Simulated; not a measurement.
# Se8As8, PBE: a self-consistent calculation at fixed positions

Program: an electronic-structure code (development build), plane waves with its own PAW datasets. The cell is a known structure type with other elements put in, at an estimated volume. It was generated, and needn't be a real material.

## Input

Lengths are in Å, energies in eV and positions fractional. Keys for the starting density, mixing and convergence are left out.

```yaml
crystal:
  lattice:
    - [6.221851, 0.0, 0.0]
    - [0.0, 5.983444, 0.0]
    - [0.0, 0.0, 10.804657]
  atoms:
    - { symbol: Se, position: [0.4029, 0.9195, 0.0356] }
    - { symbol: Se, position: [0.0971, 0.0805, 0.5356] }
    - { symbol: Se, position: [0.9029, 0.5805, 0.9644] }
    - { symbol: Se, position: [0.5971, 0.4195, 0.4644] }
    - { symbol: Se, position: [0.1411, 0.6531, 0.3332] }
    - { symbol: Se, position: [0.3589, 0.3469, 0.8332] }
    - { symbol: Se, position: [0.6411, 0.8469, 0.6668] }
    - { symbol: Se, position: [0.8589, 0.1531, 0.1668] }
    - { symbol: As, position: [0.3145, 0.1575, 0.2826] }
    - { symbol: As, position: [0.1855, 0.8425, 0.7826] }
    - { symbol: As, position: [0.8145, 0.3425, 0.7174] }
    - { symbol: As, position: [0.6855, 0.6575, 0.2174] }
    - { symbol: As, position: [0.4277, 0.4198, 0.1374] }
    - { symbol: As, position: [0.0723, 0.5802, 0.6374] }
    - { symbol: As, position: [0.9277, 0.0802, 0.8626] }
    - { symbol: As, position: [0.5723, 0.9198, 0.3626] }
kpoints:
  mp_grid: { grid: [3, 3, 2], shift: [0.5, 0.5, 0.5] }
magnetization:
  spin_polarized: false
scf:
  occupations: { method: fermi_dirac, width: 0.0129 }
  lower_state_search: "off"
hamiltonian:
  pseudopotentials: { kind: paw }
  xc: pbe
basis:
  ecutwfc: 420
```

## Result

- Free energy: -82591.7265 eV per cell, -5161.9829 eV per atom (its zero depends on the PAW datasets)
- Energy extrapolated to zero smearing: -82591.7260 eV per cell
- Valence electrons: 248
- k-points at the start of the run: 4
- Spin: not polarised

Electrons near each atom are the smooth valence density's integral over a sphere (radii in Å: Se 1.40, As 1.40). The spheres may overlap, only waves up to 11 Å⁻¹ are summed, and the values aren't ionic charges.

| Atom | Electrons |
|---|---|
| Se 1 | 14.64 |
| Se 2 | 14.64 |
| Se 3 | 14.64 |
| Se 4 | 14.64 |
| Se 5 | 14.63 |
| Se 6 | 14.63 |
| Se 7 | 14.63 |
| Se 8 | 14.63 |
| As 9 | 14.00 |
| As 10 | 14.00 |
| As 11 | 14.00 |
| As 12 | 14.00 |
| As 13 | 13.98 |
| As 14 | 13.98 |
| As 15 | 13.98 |
| As 16 | 13.98 |

Long-wave Fourier components of the smooth valence density, as its integral over the cell times exp(-iG·r), in electrons:

| h k l | d, Å | Re | Im |
|---|---|---|---|
| 0 0 2 | 5.402 | -33.0 | 0.00 |
| 1 0 1 | 5.392 | 0.00 | 34.7 |
| 1 0 -1 | 5.392 | 0.00 | -34.7 |
| 0 1 1 | 5.234 | 0.00 | -3.80 |
| 0 1 -1 | 5.234 | 0.00 | -3.80 |
| 1 1 0 | 4.313 | 0.00 | -8.74 |
| 1 -1 0 | 4.313 | 0.00 | -8.74 |
| 1 0 2 | 4.079 | 18.3 | 0.00 |
| 1 0 -2 | 4.079 | -18.3 | 0.00 |
| 0 1 2 | 4.010 | 0.00 | 6.26 |
| 0 1 -2 | 4.010 | 0.00 | -6.26 |
| 1 1 1 | 4.005 | -0.34 | 11.5 |
| 1 1 -1 | 4.005 | -0.34 | -11.5 |
| 1 -1 1 | 4.005 | -0.34 | -11.5 |

This state isn't known to be the ground state.
